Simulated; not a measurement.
# Mn2O4, PBE +U: a self-consistent calculation at fixed positions

Program: an electronic-structure code (development build), plane waves with its own PAW datasets. The cell is a known structure type with other elements put in, at an estimated volume. It was generated, and needn't be a real material.

## Input

Lengths are in Å, energies in eV and positions fractional. Keys for the starting density, mixing and convergence are left out.

```yaml
crystal:
  lattice:
    - [4.5188068, 0.0, 0.0]
    - [0.0, 4.5188068, 0.0]
    - [0.0, 0.0, 2.97044523]
  atoms:
    - { symbol: Mn, position: [0.0, 0.0, 0.0], spin: 3.0 }
    - { symbol: Mn, position: [0.5, 0.5, 0.5], spin: 3.0 }
    - { symbol: O, position: [0.304, 0.304, 0.0] }
    - { symbol: O, position: [0.696, 0.696, 0.0] }
    - { symbol: O, position: [0.804, 0.196, 0.5] }
    - { symbol: O, position: [0.196, 0.804, 0.5] }
kpoints:
  mp_grid: { grid: [4, 4, 6], shift: [0.5, 0.5, 0.0] }
magnetization:
  spin_polarized: true
scf:
  occupations: { method: fermi_dirac, width: 0.0154 }
hamiltonian:
  pseudopotentials: { kind: paw }
  xc: pbe
  hubbard:
    projectors: all-electron-ortho-atomic
    sites: [{ species: Mn, l: d, u_eff: 4.71 }]
basis:
  ecutwfc: 420
```

## Result

- Free energy: -10061.2672 eV per cell, -1676.8779 eV per atom (its zero depends on the PAW datasets)
- Energy extrapolated to zero smearing: -10061.2667 eV per cell
- Valence electrons: 54
- k-points at the start of the run: 12
- Spin: collinear
- Total spin moment of the cell: about 6.1 μB

Electrons near each atom are the smooth valence density's integral over a sphere (radii in Å: Mn 1.40, O 0.95). The spheres may overlap, only waves up to 11 Å⁻¹ are summed, and the values aren't ionic charges. The spin moments are the program's own, from other spheres that don't overlap.

| Atom | Electrons | Spin moment, μB |
|---|---|---|
| Mn 1 | 15.27 | 3.00 |
| Mn 2 | 15.27 | 3.00 |
| O 3 | 5.68 | -0.19 |
| O 4 | 5.68 | -0.19 |
| O 5 | 5.68 | -0.19 |
| O 6 | 5.68 | -0.19 |

Long-wave Fourier components of the smooth valence density, as its integral over the cell times exp(-iG·r), in electrons:

| h k l | d, Å | Re | Im |
|---|---|---|---|
| 1 1 0 | 3.195 | 22.9 | 0.00 |
| 1 -1 0 | 3.195 | 22.9 | 0.00 |
| 0 1 1 | 2.482 | 12.8 | 0.00 |
| 0 1 -1 | 2.482 | 12.8 | 0.00 |
| 1 0 1 | 2.482 | 12.8 | 0.00 |
| 1 0 -1 | 2.482 | 12.8 | 0.00 |
| 0 2 0 | 2.259 | 5.87 | 0.00 |
| 2 0 0 | 2.259 | 5.87 | 0.00 |
| 1 1 1 | 2.176 | -12.0 | 0.00 |
| 1 1 -1 | 2.176 | -12.0 | 0.00 |
| 1 -1 1 | 2.176 | 12.0 | 0.00 |
| 1 -1 -1 | 2.176 | 12.0 | 0.00 |
| 1 2 0 | 2.021 | 7.26 | 0.00 |
| 1 -2 0 | 2.021 | -7.26 | 0.00 |

This state isn't known to be the ground state.
